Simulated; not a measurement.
# Co2In2, PBE with spin-orbit coupling: a self-consistent calculation at fixed positions

Program: an electronic-structure code (development build), plane waves with its own PAW datasets. The cell is a known structure type with other elements put in, then strained and with its atoms displaced. It was generated, and needn't be a real material.

## Input

Lengths are in Å, energies in eV and positions fractional. Keys for the starting density, mixing and convergence are left out.

```yaml
crystal:
  lattice:
    - [1.880337, 3.260841, 0.002173]
    - [-1.896405, 3.270118, -0.002111]
    - [0.005783, 4.8e-05, 5.090222]
  atoms:
    - { symbol: Co, position: [0.993509, 0.010995, 0.006208], spin: 3, spin_axis: [0.00114, 1.0e-05, 1.0] }
    - { symbol: Co, position: [0.994191, 0.005889, 0.493206], spin: 3, spin_axis: [0.00114, 1.0e-05, 1.0] }
    - { symbol: In, position: [0.316429, 0.335685, 0.252422] }
    - { symbol: In, position: [0.650466, 0.662922, 0.751216] }
kpoints:
  mp_grid: { grid: [6, 6, 4], shift: [0.0, 0.0, 0.0] }
magnetization:
  noncollinear: true
  spin_orbit: true
scf:
  occupations: { method: methfessel_paxton, width: 0.1957 }
hamiltonian:
  pseudopotentials: { kind: paw_fr }
  xc: pbe
basis:
  ecutwfc: 420
```

## Result

- Free energy: -21450.4505 eV per cell, -5362.6126 eV per atom (its zero depends on the PAW datasets)
- Energy extrapolated to zero smearing: -21450.4500 eV per cell
- Valence electrons: 60
- k-points at the start of the run: 144
- Spin: spinor wavefunctions
- Total spin moment of the cell: about (0.0, 0.0, 1.3) μB

Electrons near each atom are the smooth valence density's integral over a sphere (radii in Å: Co 1.39, In 1.40). The spheres may overlap, only waves up to 11 Å⁻¹ are summed, and the values aren't ionic charges. The spin moments are the program's own, under a smooth weight round each atom that overlaps its neighbours', so an atom can show some of a neighbour's spin and they needn't add up to the total.

| Atom | Electrons | Spin moment (x, y, z), μB |
|---|---|---|
| Co 1 | 16.96 | 0.00, 0.00, 0.69 |
| Co 2 | 16.97 | 0.00, 0.00, 0.68 |
| In 3 | 11.86 | 0.00, 0.00, -0.01 |
| In 4 | 11.82 | 0.00, 0.00, -0.02 |

Long-wave Fourier components of the smooth valence density, as its integral over the cell times exp(-iG·r), in electrons:

| h k l | d, Å | Re | Im |
|---|---|---|---|
| 0 0 1 | 5.090 | -0.08 | -1.24 |
| 0 1 0 | 3.276 | 17.9 | -1.45 |
| 1 1 0 | 3.265 | 18.5 | -1.25 |
| 1 0 0 | 3.263 | 18.3 | 0.17 |
| 0 1 -1 | 2.757 | 12.0 | 0.79 |
| 0 1 1 | 2.753 | -11.9 | -1.29 |
| 1 0 1 | 2.749 | -11.9 | -2.05 |
| 1 1 1 | 2.748 | 12.1 | -0.14 |
| 1 1 -1 | 2.748 | -12.0 | -0.80 |
| 1 0 -1 | 2.744 | 11.9 | 2.43 |
| 0 0 2 | 2.545 | 9.93 | 0.38 |
| 0 1 -2 | 2.012 | 24.0 | -0.96 |
| 1 0 2 | 2.009 | 23.9 | 1.19 |
| 0 1 2 | 2.008 | 24.1 | -1.04 |

This state isn't known to be the ground state.
